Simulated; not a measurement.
# Na2F2Pb2Sb2, r2SCAN: a self-consistent calculation at fixed positions

Program: an electronic-structure code (development build), plane waves with its own PAW datasets. The cell is a known structure type with other elements put in, then strained and with its atoms displaced. It was generated, and needn't be a real material.

## Input

Lengths are in Å, energies in eV and positions fractional. Keys for the starting density, mixing and convergence are left out.

```yaml
crystal:
  lattice:
    - [4.428693, 0.002325, -0.010837]
    - [0.002325, 4.43358, 0.011179]
    - [-0.023877, 0.024631, 9.740506]
  atoms:
    - { symbol: Na, position: [0.723409, 0.759114, 0.360288] }
    - { symbol: Na, position: [0.236657, 0.271372, 0.644559] }
    - { symbol: F, position: [0.235258, 0.754896, 0.492411] }
    - { symbol: F, position: [0.771717, 0.249206, 0.496071] }
    - { symbol: Pb, position: [0.22903, 0.743857, 0.003093] }
    - { symbol: Pb, position: [0.776168, 0.265159, 0.006264] }
    - { symbol: Sb, position: [0.225299, 0.252141, 0.165279] }
    - { symbol: Sb, position: [0.718527, 0.748758, 0.835357] }
kpoints:
  mp_grid: { grid: [4, 4, 2], shift: [0.5, 0.0, 0.5] }
magnetization:
  spin_polarized: false
scf:
  occupations: { method: fermi_dirac }
  lower_state_search: "off"
hamiltonian:
  pseudopotentials: { kind: paw }
  xc: r2scan
basis:
  ecutwfc: 500
```

## Result

- Free energy: -41435.0018 eV per cell, -5179.3752 eV per atom (its zero depends on the PAW datasets)
- Energy extrapolated to zero smearing: -41434.9785 eV per cell
- Valence electrons: 90
- k-points at the start of the run: 16
- Spin: not polarised

Electrons near each atom are the smooth valence density's integral over a sphere (radii in Å: Na 1.40, F 0.96, Pb 1.40, Sb 1.40). The spheres may overlap, only waves up to 11 Å⁻¹ are summed, and the values aren't ionic charges.

| Atom | Electrons |
|---|---|
| Na 1 | 8.15 |
| Na 2 | 8.12 |
| F 3 | 6.65 |
| F 4 | 6.65 |
| Pb 5 | 12.43 |
| Pb 6 | 12.46 |
| Sb 7 | 13.38 |
| Sb 8 | 13.28 |

Long-wave Fourier components of the smooth valence density, as its integral over the cell times exp(-iG·r), in electrons:

| h k l | d, Å | Re | Im |
|---|---|---|---|
| 0 0 1 | 9.740 | 15.4 | -1.14 |
| 0 0 2 | 4.870 | 20.2 | -0.12 |
| 0 1 0 | 4.434 | -1.95 | 0.09 |
| 1 0 0 | 4.429 | 3.38 | -0.23 |
| 0 1 1 | 4.043 | -8.82 | -1.14 |
| 1 0 -1 | 4.039 | 8.70 | 1.85 |
| 0 1 -1 | 4.027 | 6.22 | 0.89 |
| 1 0 1 | 4.024 | -5.64 | -2.17 |
| 0 1 2 | 3.287 | -31.4 | 1.91 |
| 1 0 -2 | 3.284 | 33.2 | 5.13 |
| 0 1 -2 | 3.270 | 30.1 | -0.93 |
| 1 0 2 | 3.269 | -25.3 | -4.22 |
| 0 0 3 | 3.247 | -2.10 | -3.15 |
| 1 1 0 | 3.135 | -4.87 | -4.65 |

This state isn't known to be the ground state.
